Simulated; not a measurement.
# SiCa4Ir4, a composed functional: a self-consistent calculation at fixed positions

Program: an electronic-structure code (development build), plane waves with its own PAW datasets. The cell is a crystal's, with a point defect. It was generated, and needn't be a real material.

## Input

Lengths are in Å, energies in eV and positions fractional. Keys for the starting density, mixing and convergence are left out.

```yaml
crystal:
  lattice:
    - [4.80813, 2.922638, 0.009299]
    - [4.822581, -2.946593, 0.024756]
    - [1.265733, 0.015857, -7.353584]
  atoms:
    - { symbol: Si, position: [0.424374, 0.564906, 0.262849] }
    - { symbol: Ca, position: [0.716164, 0.987565, 0.170884] }
    - { symbol: Ca, position: [0.019749, 0.291924, 0.337451] }
    - { symbol: Ca, position: [0.281823, 0.004479, 0.855681] }
    - { symbol: Ca, position: [0.988901, 0.73169, 0.619589] }
    - { symbol: Ir, position: [0.759726, 0.499264, 0.970585] }
    - { symbol: Ir, position: [0.503519, 0.216572, 0.526102] }
    - { symbol: Ir, position: [0.207138, 0.485913, 0.000917] }
    - { symbol: Ir, position: [0.498681, 0.780393, 0.48089] }
kpoints:
  mp_grid: { grid: [4, 4, 3], shift: [0.5, 0.0, 0.5] }
magnetization:
  spin_polarized: false
scf:
  occupations: { method: fermi_dirac }
  lower_state_search: "off"
hamiltonian:
  pseudopotentials: { kind: paw }
  xc:
    exchange: { pbe: { weight: 1.0, kappa: 0.609, mu: 0.2599 } }
    correlation: lda
basis:
  ecutwfc: 420
```

## Result

- Free energy: -56339.8411 eV per cell, -6259.9823 eV per atom (its zero depends on the PAW datasets)
- Energy extrapolated to zero smearing: -56339.7291 eV per cell
- Valence electrons: 112
- k-points at the start of the run: 24
- Spin: not polarised

Electrons near each atom are the smooth valence density's integral over a sphere (radii in Å: Si 1.40, Ca 1.40, Ir 1.40). The spheres may overlap, only waves up to 11 Å⁻¹ are summed, and the values aren't ionic charges.

| Atom | Electrons |
|---|---|
| Si 1 | 3.55 |
| Ca 2 | 8.57 |
| Ca 3 | 8.57 |
| Ca 4 | 8.55 |
| Ca 5 | 8.55 |
| Ir 6 | 15.91 |
| Ir 7 | 15.99 |
| Ir 8 | 15.94 |
| Ir 9 | 16.08 |

Long-wave Fourier components of the smooth valence density, as its integral over the cell times exp(-iG·r), in electrons:

| h k l | d, Å | Re | Im |
|---|---|---|---|
| 0 0 1 | 7.358 | -1.63 | -2.10 |
| 0 1 0 | 5.005 | -12.3 | 0.32 |
| 1 0 0 | 4.980 | -13.6 | -0.88 |
| 1 1 0 | 4.748 | -16.4 | -0.40 |
| 1 1 1 | 4.331 | -0.30 | -3.56 |
| 1 0 1 | 4.311 | 26.9 | -0.25 |
| 0 1 1 | 4.309 | -27.2 | -2.69 |
| 0 1 -1 | 3.987 | -15.1 | -2.82 |
| 1 0 -1 | 3.959 | 12.0 | -1.10 |
| 1 1 -1 | 3.718 | -0.31 | -2.86 |
| 0 0 2 | 3.679 | 36.4 | 3.65 |
| 1 1 2 | 3.175 | 23.8 | 0.35 |
| 1 0 2 | 3.098 | -8.84 | -1.07 |
| 0 1 2 | 3.090 | -13.0 | -2.13 |

This state isn't known to be the ground state.
